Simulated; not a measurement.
# F3RbTi, PBEsol: a self-consistent calculation at fixed positions

Program: an electronic-structure code (development build), plane waves with its own PAW datasets. The cell is a known structure type with other elements put in, then strained and with its atoms displaced. It was generated, and needn't be a real material.

## Input

Lengths are in Å, energies in eV and positions fractional. Keys for the starting density, mixing and convergence are left out.

```yaml
crystal:
  lattice:
    - [4.461797, 0.00127, 0.052887]
    - [0.00127, 4.364117, 0.073457]
    - [0.052887, 0.073457, 4.228434]
  atoms:
    - { symbol: F, position: [0.004188, 0.514844, 0.515708] }
    - { symbol: F, position: [0.488625, 0.003011, 0.504099] }
    - { symbol: F, position: [0.497635, 0.511019, 0.991344] }
    - { symbol: Rb, position: [0.008013, 0.001774, 0.020906] }
    - { symbol: Ti, position: [0.51747, 0.495434, 0.487809] }
kpoints:
  mp_grid: { grid: [4, 4, 4], shift: [0.5, 0.5, 0.5] }
magnetization:
  spin_polarized: false
scf:
  occupations: { method: fermi_dirac }
  lower_state_search: "off"
hamiltonian:
  pseudopotentials: { kind: paw }
  xc: pbesol
basis:
  ecutwfc: 420
```

## Result

- Free energy: -8096.9040 eV per cell, -1619.3808 eV per atom (its zero depends on the PAW datasets)
- Energy extrapolated to zero smearing: -8096.7959 eV per cell
- Valence electrons: 42
- k-points at the start of the run: 32
- Spin: not polarised

Electrons near each atom are the smooth valence density's integral over a sphere (radii in Å: F 0.96, Rb 1.40, Ti 1.40). The spheres may overlap, only waves up to 11 Å⁻¹ are summed, and the values aren't ionic charges.

| Atom | Electrons |
|---|---|
| F 1 | 6.67 |
| F 2 | 6.68 |
| F 3 | 6.69 |
| Rb 4 | 7.46 |
| Ti 5 | 10.88 |

Long-wave Fourier components of the smooth valence density, as its integral over the cell times exp(-iG·r), in electrons:

| h k l | d, Å | Re | Im |
|---|---|---|---|
| 1 0 0 | 4.461 | -9.41 | -0.01 |
| 0 1 0 | 4.362 | -9.41 | 0.58 |
| 0 0 1 | 4.226 | -9.43 | -0.33 |
| 1 -1 0 | 3.119 | 6.23 | -1.64 |
| 1 1 0 | 3.119 | 6.30 | -0.81 |
| 1 0 1 | 3.106 | 6.27 | -0.47 |
| 0 1 1 | 3.088 | 6.07 | -0.56 |
| 1 0 -1 | 3.031 | 5.91 | -0.68 |
| 0 1 -1 | 2.985 | 5.96 | 0.82 |
| 1 1 1 | 2.561 | 11.6 | -1.55 |
| 1 -1 -1 | 2.518 | 11.6 | 3.20 |
| 1 -1 1 | 2.501 | 11.4 | 0.70 |
| 1 1 -1 | 2.461 | 11.3 | 0.95 |
| 2 0 0 | 2.230 | 21.2 | -0.94 |

This state isn't known to be the ground state.
